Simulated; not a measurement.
# C2NOH5, BLYP: a self-consistent calculation at fixed positions

Program: an electronic-structure code (development build), plane waves with its own PAW datasets. The system is an isolated atom, molecule or cluster in a periodic box.

## Input

Lengths are in Å, energies in eV and positions fractional. Keys for the starting density, mixing and convergence are left out.

```yaml
crystal:
  lattice:
    - [10.118325, 0.0, 0.0]
    - [0.0, 10.166321, 0.0]
    - [0.0, 0.0, 10.658776]
  atoms:
    - { symbol: C, position: [0.546767668, 0.454807218, 0.443767593] }
    - { symbol: C, position: [0.415285371, 0.503210704, 0.490570181] }
    - { symbol: "N", position: [0.437207379, 0.620801152, 0.543937186] }
    - { symbol: O, position: [0.492677076, 0.628208667, 0.64538609] }
    - { symbol: H, position: [0.548123514, 0.371791333, 0.35461391] }
    - { symbol: H, position: [0.618538472, 0.402903547, 0.52205601] }
    - { symbol: H, position: [0.626445065, 0.527660633, 0.407284779] }
    - { symbol: H, position: [0.38753551, 0.424239109, 0.537583003] }
    - { symbol: H, position: [0.373554935, 0.525407915, 0.404519021] }
kpoints:
  mp_grid: { grid: [1, 1, 1], shift: [0.0, 0.0, 0.0] }
magnetization:
  spin_polarized: false
scf:
  occupations: { method: fermi_dirac }
  lower_state_search: "off"
hamiltonian:
  pseudopotentials: { kind: paw }
  xc: blyp
basis:
  ecutwfc: 420
```

## Result

- Free energy: -1533.8336 eV per cell, -170.4260 eV per atom (its zero depends on the PAW datasets)
- Energy extrapolated to zero smearing: -1533.8303 eV per cell
- Valence electrons: 24
- k-points at the start of the run: 1
- Spin: not polarised

Electrons near each atom are the smooth valence density's integral over a sphere (radii in Å: C 1.06, N 1.02, O 0.95, H 0.66). The spheres may overlap, only waves up to 11 Å⁻¹ are summed, and the values aren't ionic charges.

| Atom | Electrons |
|---|---|
| C 1 | 4.28 |
| C 2 | 5.20 |
| N 3 | 5.78 |
| O 4 | 5.92 |
| H 5 | 0.70 |
| H 6 | 0.74 |
| H 7 | 0.80 |
| H 8 | 1.01 |
| H 9 | 0.96 |

Long-wave Fourier components of the smooth valence density, as its integral over the cell times exp(-iG·r), in electrons:

| h k l | d, Å | Re | Im |
|---|---|---|---|
| 0 0 1 | 10.659 | -19.6 | 3.05 |
| 0 1 0 | 10.166 | -19.0 | 5.34 |
| 1 0 0 | 10.118 | -20.9 | -2.59 |
| 0 1 1 | 7.357 | 11.1 | -5.14 |
| 0 1 -1 | 7.357 | 20.6 | -2.26 |
| 1 0 1 | 7.338 | 18.1 | -0.71 |
| 1 0 -1 | 7.338 | 15.8 | 5.71 |
| 1 1 0 | 7.172 | 18.5 | -3.05 |
| 1 -1 0 | 7.172 | 14.4 | 7.18 |
| 1 1 1 | 5.950 | -11.7 | 3.39 |
| 1 1 -1 | 5.950 | -19.0 | -0.33 |
| 1 -1 1 | 5.950 | -17.2 | -4.07 |
| 1 -1 -1 | 5.950 | -6.39 | -7.01 |
| 0 0 2 | 5.329 | 10.2 | -3.08 |

This state isn't known to be the ground state.
